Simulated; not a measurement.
# Sn2Ni2Co2, r2SCAN with spin-orbit coupling: a self-consistent calculation at fixed positions

Program: an electronic-structure code (development build), plane waves with its own PAW datasets. The cell is strained, with displaced atoms. It was generated, and needn't be a real material.

## Input

Lengths are in Å, energies in eV and positions fractional. Keys for the starting density, mixing and convergence are left out.

```yaml
crystal:
  lattice:
    - [2.034755, 3.55998, -0.044887]
    - [-2.076092, 3.583845, 0.022983]
    - [-0.085794, -0.015986, 5.145249]
  atoms:
    - { symbol: Sn, position: [0.335006, 0.367697, 0.27139] }
    - { symbol: Sn, position: [0.658152, 0.652812, 0.738342] }
    - { symbol: Ni, position: [0.366031, 0.281861, 0.731506] }
    - { symbol: Ni, position: [0.686658, 0.628926, 0.239628] }
    - { symbol: Co, position: [0.049672, 0.006447, 0.992354] }
    - { symbol: Co, position: [0.060613, 0.930302, 0.495498] }
kpoints:
  mp_grid: { grid: [5, 5, 4], shift: [0.0, 0.0, 0.0] }
magnetization:
  noncollinear: true
  spin_orbit: true
scf:
  occupations: { method: fermi_dirac }
hamiltonian:
  pseudopotentials: { kind: paw_fr }
  xc: r2scan
basis:
  ecutwfc: 500
```

## Result

- Free energy: -34002.4450 eV per cell, -5667.0742 eV per atom (its zero depends on the PAW datasets)
- Energy extrapolated to zero smearing: -34002.3648 eV per cell
- Valence electrons: 98
- k-points at the start of the run: 51
- Spin: spinor wavefunctions, with every site's spin moment under 0.01 μB

Electrons near each atom are the smooth valence density's integral over a sphere (radii in Å: Sn 1.40, Ni 1.38, Co 1.39). The spheres may overlap, only waves up to 11 Å⁻¹ are summed, and the values aren't ionic charges.

| Atom | Electrons |
|---|---|
| Sn 1 | 12.86 |
| Sn 2 | 12.87 |
| Ni 3 | 18.31 |
| Ni 4 | 18.33 |
| Co 5 | 16.87 |
| Co 6 | 17.09 |

Long-wave Fourier components of the smooth valence density, as its integral over the cell times exp(-iG·r), in electrons:

| h k l | d, Å | Re | Im |
|---|---|---|---|
| 0 0 1 | 5.143 | -3.20 | 0.30 |
| 0 1 0 | 3.580 | 1.37 | 2.26 |
| 1 1 0 | 3.572 | 5.63 | -5.41 |
| 1 0 0 | 3.544 | 0.41 | -6.94 |
| 0 1 1 | 2.974 | 12.7 | 4.40 |
| 1 0 -1 | 2.963 | -7.15 | 7.12 |
| 1 1 -1 | 2.943 | 8.28 | -4.53 |
| 1 1 1 | 2.925 | -7.60 | -10.7 |
| 0 1 -1 | 2.903 | -8.82 | -11.0 |
| 1 0 1 | 2.876 | 10.9 | -0.54 |
| 0 0 2 | 2.571 | -15.5 | -1.94 |
| 0 1 2 | 2.115 | 35.6 | 8.32 |
| 1 0 -2 | 2.114 | 34.0 | -12.3 |
| 1 1 -2 | 2.093 | 34.6 | -4.89 |

A later search on this cell and these settings reached a lower state, so the state above isn't the ground state.
